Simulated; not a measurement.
# O2N4H8C2, a composed functional: a self-consistent calculation at fixed positions

Program: an electronic-structure code (development build), plane waves with its own PAW datasets. The cell matches entry 1566518 of the Crystallography Open Database, at 1.033 times its volume per atom.

## Input

Lengths are in Å, energies in eV and positions fractional. Keys for the starting density, mixing and convergence are left out.

```yaml
crystal:
  lattice:
    - [5.63896613, 0.0, 0.0]
    - [0.0, 5.63896613, 0.0]
    - [0.0, 0.0, 4.7372168]
  atoms:
    - { symbol: O, position: [0.0, 0.5, 0.59624] }
    - { symbol: O, position: [0.5, 0.0, 0.40376] }
    - { symbol: "N", position: [0.1448, 0.6448, 0.1785] }
    - { symbol: "N", position: [0.6448, 0.8552, 0.8215] }
    - { symbol: "N", position: [0.8552, 0.3552, 0.1785] }
    - { symbol: "N", position: [0.3552, 0.1448, 0.8215] }
    - { symbol: H, position: [0.2558, 0.7558, 0.2862] }
    - { symbol: H, position: [0.7558, 0.7442, 0.7138] }
    - { symbol: H, position: [0.7442, 0.2442, 0.2862] }
    - { symbol: H, position: [0.2442, 0.2558, 0.7138] }
    - { symbol: H, position: [0.1427, 0.6427, 0.9641] }
    - { symbol: H, position: [0.6427, 0.8573, 0.0359] }
    - { symbol: H, position: [0.8573, 0.3573, 0.9641] }
    - { symbol: H, position: [0.3573, 0.1427, 0.0359] }
    - { symbol: C, position: [0.0, 0.5, 0.32825] }
    - { symbol: C, position: [0.5, 0.0, 0.67175] }
kpoints:
  mp_grid: { grid: [3, 3, 4], shift: [0.5, 0.5, 0.5] }
magnetization:
  spin_polarized: false
scf:
  occupations: { method: fermi_dirac }
  lower_state_search: "off"
hamiltonian:
  pseudopotentials: { kind: paw }
  xc: { exchange: pbe, correlation: lda }
basis:
  ecutwfc: 420
```

## Result

- Free energy: -3359.6718 eV per cell, -209.9795 eV per atom (its zero depends on the PAW datasets)
- Energy extrapolated to zero smearing: -3359.6718 eV per cell
- Valence electrons: 48
- k-points at the start of the run: 6
- Spin: not polarised

Electrons near each atom are the smooth valence density's integral over a sphere (radii in Å: O 0.95, N 1.02, H 0.66, C 1.06). The spheres may overlap, only waves up to 11 Å⁻¹ are summed, and the values aren't ionic charges.

| Atom | Electrons |
|---|---|
| O 1 | 5.97 |
| O 2 | 5.97 |
| N 3 | 5.62 |
| N 4 | 5.62 |
| N 5 | 5.62 |
| N 6 | 5.62 |
| H 7 | 0.94 |
| H 8 | 0.94 |
| H 9 | 0.94 |
| H 10 | 0.94 |
| H 11 | 0.95 |
| H 12 | 0.95 |
| H 13 | 0.95 |
| H 14 | 0.95 |
| C 15 | 5.50 |
| C 16 | 5.50 |

Long-wave Fourier components of the smooth valence density, as its integral over the cell times exp(-iG·r), in electrons:

| h k l | d, Å | Re | Im |
|---|---|---|---|
| 0 0 1 | 4.737 | -1.87 | 0.00 |
| 1 1 0 | 3.987 | -22.7 | 0.00 |
| 1 -1 0 | 3.987 | -22.7 | 0.00 |
| 0 1 1 | 3.627 | 0.00 | 6.93 |
| 0 1 -1 | 3.627 | 0.00 | -6.93 |
| 1 0 1 | 3.627 | 0.00 | -6.93 |
| 1 0 -1 | 3.627 | 0.00 | 6.93 |
| 1 1 1 | 3.051 | 6.41 | -9.80 |
| 1 1 -1 | 3.051 | 6.41 | 9.80 |
| 1 -1 1 | 3.051 | 6.41 | 9.80 |
| 1 -1 -1 | 3.051 | 6.41 | -9.80 |
| 0 2 0 | 2.820 | 6.76 | 0.00 |
| 2 0 0 | 2.820 | 6.76 | 0.00 |
| 1 2 0 | 2.522 | -10.5 | 0.00 |

This state isn't known to be the ground state.
